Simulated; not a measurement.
# Pb4Ni4Ba2, PBEsol: a self-consistent calculation at fixed positions

Program: an electronic-structure code (development build), plane waves with its own PAW datasets. The cell is a known structure type with other elements put in, then strained and with its atoms displaced. It was generated, and needn't be a real material.

## Input

Lengths are in Å, energies in eV and positions fractional. Keys for the starting density, mixing and convergence are left out.

```yaml
crystal:
  lattice:
    - [4.613472, -0.021793, 0.081035]
    - [-0.021793, 4.89208, -0.01979]
    - [0.196267, -0.047932, 11.451758]
  atoms:
    - { symbol: Pb, position: [0.00224, 0.496793, 0.866989] }
    - { symbol: Pb, position: [0.497792, 0.005646, 0.132649] }
    - { symbol: Ni, position: [0.003475, 0.005511, 0.001623] }
    - { symbol: Ni, position: [0.490093, 0.494481, 0.9995] }
    - { symbol: Ni, position: [0.005198, 0.514766, 0.629048] }
    - { symbol: Ni, position: [0.496271, 0.004714, 0.373534] }
    - { symbol: Ba, position: [0.019863, 0.493797, 0.253042] }
    - { symbol: Ba, position: [0.503091, 0.992685, 0.744579] }
    - { symbol: Pb, position: [0.996796, 0.010794, 0.503186] }
    - { symbol: Pb, position: [0.500098, 0.50435, 0.50428] }
kpoints:
  mp_grid: { grid: [4, 4, 2], shift: [0.5, 0.5, 0.5] }
magnetization:
  spin_polarized: false
scf:
  occupations: { method: fermi_dirac }
  lower_state_search: "off"
hamiltonian:
  pseudopotentials: { kind: paw }
  xc: pbesol
basis:
  ecutwfc: 420
```

## Result

- Free energy: -81965.5021 eV per cell, -8196.5502 eV per atom (its zero depends on the PAW datasets)
- Energy extrapolated to zero smearing: -81965.3793 eV per cell
- Valence electrons: 148
- k-points at the start of the run: 16
- Spin: not polarised

Electrons near each atom are the smooth valence density's integral over a sphere (radii in Å: Pb 1.40, Ni 1.38, Ba 1.40). The spheres may overlap, only waves up to 11 Å⁻¹ are summed, and the values aren't ionic charges.

| Atom | Electrons |
|---|---|
| Pb 1 | 12.08 |
| Pb 2 | 12.09 |
| Ni 3 | 17.22 |
| Ni 4 | 17.22 |
| Ni 5 | 17.44 |
| Ni 6 | 17.39 |
| Ba 7 | 7.37 |
| Ba 8 | 7.38 |
| Pb 9 | 12.10 |
| Pb 10 | 12.10 |

Long-wave Fourier components of the smooth valence density, as its integral over the cell times exp(-iG·r), in electrons:

| h k l | d, Å | Re | Im |
|---|---|---|---|
| 0 0 1 | 11.446 | 1.56 | 0.72 |
| 0 0 2 | 5.723 | 38.5 | -1.52 |
| 0 1 0 | 4.892 | 0.04 | -1.09 |
| 1 0 0 | 4.611 | -0.03 | -2.94 |
| 0 1 -1 | 4.511 | 1.73 | 24.8 |
| 0 1 1 | 4.485 | -2.30 | -28.3 |
| 1 0 1 | 4.330 | -0.44 | 24.8 |
| 1 0 -1 | 4.227 | 0.97 | -26.9 |
| 0 0 3 | 3.815 | 19.9 | 0.40 |
| 0 1 -2 | 3.733 | -1.18 | -12.3 |
| 0 1 2 | 3.704 | 2.21 | 9.45 |
| 1 0 2 | 3.653 | -0.56 | -12.1 |
| 1 0 -2 | 3.531 | -0.36 | 11.2 |
| 1 -1 0 | 3.371 | -8.15 | 0.73 |

This state isn't known to be the ground state.
